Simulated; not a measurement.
# Sr2GaTaO6, r2SCAN: a self-consistent calculation at fixed positions

Program: an electronic-structure code (development build), plane waves with its own PAW datasets. The cell is strained, with displaced atoms. It was generated, and needn't be a real material.

## Input

Lengths are in Å, energies in eV and positions fractional. Keys for the starting density, mixing and convergence are left out.

```yaml
crystal:
  lattice:
    - [0.041707, 5.663986, 0.037969]
    - [5.602225, 0.041707, -0.007848]
    - [2.827522, 2.825964, -3.905155]
  atoms:
    - { symbol: Sr, position: [0.745819, 0.256496, 0.497811] }
    - { symbol: Sr, position: [0.246093, 0.76685, 0.493979] }
    - { symbol: Ga, position: [0.012523, 0.986339, 0.996244] }
    - { symbol: Ta, position: [0.497822, 0.494627, 0.003636] }
    - { symbol: O, position: [0.261772, 0.253765, 0.511627] }
    - { symbol: O, position: [0.760984, 0.760062, 0.487093] }
    - { symbol: O, position: [0.228259, 0.269995, 0.994758] }
    - { symbol: O, position: [0.275846, 0.772547, 0.998383] }
    - { symbol: O, position: [0.768735, 0.743424, 0.001393] }
    - { symbol: O, position: [0.734205, 0.243692, 0.995813] }
kpoints:
  mp_grid: { grid: [4, 4, 5], shift: [0.5, 0.5, 0.5] }
magnetization:
  spin_polarized: false
scf:
  occupations: { method: methfessel_paxton, width: 0.077 }
  lower_state_search: "off"
hamiltonian:
  pseudopotentials: { kind: paw }
  xc: r2scan
basis:
  ecutwfc: 500
```

## Result

- Free energy: -24270.8865 eV per cell, -2427.0886 eV per atom (its zero depends on the PAW datasets)
- Energy extrapolated to zero smearing: -24270.8865 eV per cell
- Valence electrons: 82
- k-points at the start of the run: 40
- Spin: not polarised

Electrons near each atom are the smooth valence density's integral over a sphere (radii in Å: Sr 1.40, Ga 1.40, Ta 1.40, O 0.95). The spheres may overlap, only waves up to 11 Å⁻¹ are summed, and the values aren't ionic charges.

| Atom | Electrons |
|---|---|
| Sr 1 | 8.02 |
| Sr 2 | 8.03 |
| Ga 3 | 13.09 |
| Ta 4 | 11.79 |
| O 5 | 5.81 |
| O 6 | 5.79 |
| O 7 | 5.77 |
| O 8 | 5.82 |
| O 9 | 5.78 |
| O 10 | 5.79 |

Long-wave Fourier components of the smooth valence density, as its integral over the cell times exp(-iG·r), in electrons:

| h k l | d, Å | Re | Im |
|---|---|---|---|
| 1 0 0 | 4.621 | 1.40 | -0.87 |
| 0 1 1 | 4.564 | 2.21 | 1.03 |
| 1 0 1 | 4.561 | 2.34 | -0.51 |
| 0 1 0 | 4.551 | 2.24 | 0.57 |
| 1 1 1 | 4.012 | 16.3 | -0.80 |
| 1 -1 0 | 3.953 | 16.3 | -3.02 |
| 0 0 1 | 3.920 | 16.6 | 0.01 |
| 2 0 1 | 2.832 | 15.0 | -1.56 |
| 1 1 0 | 2.814 | 14.2 | 0.54 |
| 0 2 1 | 2.801 | 14.4 | 1.58 |
| 1 -1 -1 | 2.800 | 14.0 | -0.39 |
| 1 1 2 | 2.793 | 14.2 | 1.13 |
| 1 -1 1 | 2.768 | 13.8 | -0.02 |
| 2 1 1 | 2.426 | -1.41 | -0.24 |

This state isn't known to be the ground state.
